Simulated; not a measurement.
# Mn4As4O12, PBE +U: a self-consistent calculation at fixed positions

Program: an electronic-structure code (development build), plane waves with its own PAW datasets. The cell is a known structure type with other elements put in, at an estimated volume. It was generated, and needn't be a real material.

## Input

Lengths are in Å, energies in eV and positions fractional. Keys for the starting density, mixing and convergence are left out.

```yaml
crystal:
  lattice:
    - [2.57749007, 4.46435071, 0.0]
    - [7.73246822, -4.46435071, 0.0]
    - [-2.57748908, 1.48811657, 5.51785601]
  atoms:
    - { symbol: Mn, position: [0.0, 0.0, 0.0], spin: 4.5 }
    - { symbol: Mn, position: [0.5, 0.5, 0.0], spin: 4.5 }
    - { symbol: Mn, position: [0.0, 0.5, 0.5], spin: 4.5 }
    - { symbol: Mn, position: [0.5, 0.0, 0.5], spin: 4.5 }
    - { symbol: As, position: [0.0, 0.25, 0.75] }
    - { symbol: As, position: [0.5, 0.75, 0.75] }
    - { symbol: As, position: [0.0, 0.75, 0.25] }
    - { symbol: As, position: [0.5, 0.25, 0.25] }
    - { symbol: O, position: [0.13805, 0.38805, 0.75] }
    - { symbol: O, position: [0.63805, 0.88805, 0.75] }
    - { symbol: O, position: [0.13805, 0.11195, 0.75] }
    - { symbol: O, position: [0.63805, 0.61195, 0.75] }
    - { symbol: O, position: [0.2239, 0.75, 0.75] }
    - { symbol: O, position: [0.7239, 0.25, 0.75] }
    - { symbol: O, position: [0.36195, 0.11195, 0.25] }
    - { symbol: O, position: [0.86195, 0.61195, 0.25] }
    - { symbol: O, position: [0.36195, 0.38805, 0.25] }
    - { symbol: O, position: [0.86195, 0.88805, 0.25] }
    - { symbol: O, position: [0.2761, 0.75, 0.25] }
    - { symbol: O, position: [0.7761, 0.25, 0.25] }
kpoints:
  mp_grid: { grid: [4, 3, 3], shift: [0.5, 0.5, 0.0] }
magnetization:
  spin_polarized: true
scf:
  occupations: { method: fermi_dirac, width: 0.0356 }
hamiltonian:
  pseudopotentials: { kind: paw }
  xc: pbe
  hubbard:
    projectors: all-electron-ortho-atomic
    sites: [{ species: Mn, l: d, u: 3.4, j: 0.63 }]
basis:
  ecutwfc: 420
```

## Result

- Free energy: -41785.0490 eV per cell, -2089.2524 eV per atom (its zero depends on the PAW datasets)
- Energy extrapolated to zero smearing: -41785.0270 eV per cell
- Valence electrons: 192
- k-points at the start of the run: 18 (the crystal's symmetry wasn't imposed)
- Spin: collinear
- Total spin moment of the cell: about 18.3 μB

Electrons near each atom are the smooth valence density's integral over a sphere (radii in Å: Mn 1.40, As 1.40, O 0.95). The spheres may overlap, only waves up to 11 Å⁻¹ are summed, and the values aren't ionic charges. The spin moments are the program's own, from other spheres that don't overlap.

| Atom | Electrons | Spin moment, μB |
|---|---|---|
| Mn 1 | 13.82 | 4.14 |
| Mn 2 | 13.82 | 4.14 |
| Mn 3 | 13.82 | 4.15 |
| Mn 4 | 13.82 | 4.15 |
| As 5 | 20.00 | 0.00 |
| As 6 | 20.00 | 0.00 |
| As 7 | 20.00 | 0.00 |
| As 8 | 20.00 | 0.00 |
| O 9 | 6.23 | 0.01 |
| O 10 | 6.23 | 0.01 |
| O 11 | 6.23 | 0.02 |
| O 12 | 6.23 | 0.02 |
| O 13 | 6.23 | 0.02 |
| O 14 | 6.23 | 0.02 |
| O 15 | 6.23 | 0.01 |
| O 16 | 6.23 | 0.01 |
| O 17 | 6.23 | 0.02 |
| O 18 | 6.23 | 0.02 |
| O 19 | 6.23 | 0.02 |
| O 20 | 6.23 | 0.02 |

Long-wave Fourier components of the smooth valence density, as its integral over the cell times exp(-iG·r), in electrons:

| h k l | d, Å | Re | Im |
|---|---|---|---|
| 1 1 0 | 4.310 | 0.04 | 0.00 |
| 0 2 -1 | 4.310 | -0.03 | 0.00 |
| 1 -1 1 | 3.929 | -12.1 | 0.00 |
| 1 1 -1 | 3.929 | -12.1 | 0.00 |
| 0 2 0 | 3.929 | -12.1 | 0.00 |
| 1 -1 -1 | 3.035 | 93.5 | 0.00 |
| 1 1 1 | 3.035 | 93.6 | 0.00 |
| 0 2 -2 | 3.035 | 93.5 | 0.00 |
| 0 0 2 | 2.759 | -49.2 | 0.00 |
| 0 2 1 | 2.659 | 0.04 | 0.00 |
| 1 1 -2 | 2.659 | -0.03 | 0.00 |
| 2 0 0 | 2.578 | 52.5 | 0.00 |
| 1 -3 1 | 2.578 | 52.5 | 0.00 |
| 1 3 -1 | 2.578 | 52.5 | 0.00 |

This state isn't known to be the ground state.
